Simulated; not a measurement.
# Li4Be2Si2O8, a composed functional: a self-consistent calculation at fixed positions

Program: an electronic-structure code (development build), plane waves with its own PAW datasets. The cell is disordered. It was generated, and needn't be a real material.

## Input

Lengths are in Å, energies in eV and positions fractional. Keys for the starting density, mixing and convergence are left out.

```yaml
crystal:
  lattice:
    - [5.363668, -0.232767, -1.063394]
    - [-0.986092, 4.42434, -0.770802]
    - [0.490796, 1.255212, 5.948836]
  atoms:
    - { symbol: Li, position: [0.373127, 0.091783, 0.815674] }
    - { symbol: Li, position: [0.256137, 0.969999, 0.405334] }
    - { symbol: Li, position: [0.522342, 0.497512, 0.494085] }
    - { symbol: Li, position: [0.928444, 0.242118, 0.54389] }
    - { symbol: Be, position: [0.69341, 0.308951, 0.204407] }
    - { symbol: Be, position: [0.072735, 0.7594, 0.991328] }
    - { symbol: Si, position: [0.666205, 0.566558, 0.891065] }
    - { symbol: Si, position: [0.511805, 0.826914, 0.144235] }
    - { symbol: O, position: [0.355055, 0.382021, 0.157598] }
    - { symbol: O, position: [0.650344, 0.907792, 0.678324] }
    - { symbol: O, position: [0.231788, 0.507848, 0.760264] }
    - { symbol: O, position: [0.766961, 0.112262, 0.919626] }
    - { symbol: O, position: [0.927763, 0.672871, 0.677242] }
    - { symbol: O, position: [0.090221, 0.243939, 0.969746] }
    - { symbol: O, position: [0.860795, 0.793605, 0.410656] }
    - { symbol: O, position: [0.152756, 0.504421, 0.314762] }
kpoints:
  mp_grid: { grid: [4, 4, 3], shift: [0.5, 0.5, 0.0] }
magnetization:
  spin_polarized: false
scf:
  occupations: { method: methfessel_paxton, width: 0.0132 }
  lower_state_search: "off"
hamiltonian:
  pseudopotentials: { kind: paw }
  xc: { exchange: r2scan, correlation: pbe }
basis:
  ecutwfc: 500
```

## Result

- Free energy: -6810.2663 eV per cell, -425.6416 eV per atom (its zero depends on the PAW datasets)
- Energy extrapolated to zero smearing: -6810.2663 eV per cell
- Valence electrons: 72
- k-points at the start of the run: 24
- Spin: not polarised

Electrons near each atom are the smooth valence density's integral over a sphere (radii in Å: Li 1.40, Be 1.31, Si 1.40, O 0.95). The spheres may overlap, only waves up to 11 Å⁻¹ are summed, and the values aren't ionic charges.

| Atom | Electrons |
|---|---|
| Li 1 | 3.23 |
| Li 2 | 2.83 |
| Li 3 | 3.18 |
| Li 4 | 3.08 |
| Be 5 | 1.91 |
| Be 6 | 1.70 |
| Si 7 | 3.75 |
| Si 8 | 3.54 |
| O 9 | 5.61 |
| O 10 | 5.60 |
| O 11 | 5.48 |
| O 12 | 5.54 |
| O 13 | 5.56 |
| O 14 | 5.47 |
| O 15 | 5.50 |
| O 16 | 5.50 |

Long-wave Fourier components of the smooth valence density, as the integral over the cell of the density times exp(-iG·r), in electrons:

| h k l | d, Å | Re | Im |
|---|---|---|---|
| 0 0 1 | 6.056 | 1.65 | 6.33 |
| 1 0 0 | 5.303 | 5.53 | -0.38 |
| 0 1 0 | 4.487 | -6.09 | 0.82 |
| 1 0 -1 | 4.247 | 4.46 | -5.89 |
| 1 -1 0 | 3.866 | 5.23 | 12.8 |
| 1 0 1 | 3.774 | -10.6 | -2.56 |
| 0 1 -1 | 3.621 | 3.87 | -17.6 |
| 0 1 1 | 3.589 | -0.95 | -8.68 |
| 1 -1 -1 | 3.381 | 2.67 | 10.7 |
| 1 -1 1 | 3.148 | -3.45 | 2.03 |
| 1 1 0 | 3.107 | -11.1 | 14.2 |
| 0 0 2 | 3.028 | -3.43 | 4.08 |
| 1 1 -1 | 2.854 | 3.28 | 0.93 |
| 1 0 -2 | 2.775 | 2.38 | 1.18 |

This state isn't known to be the ground state.
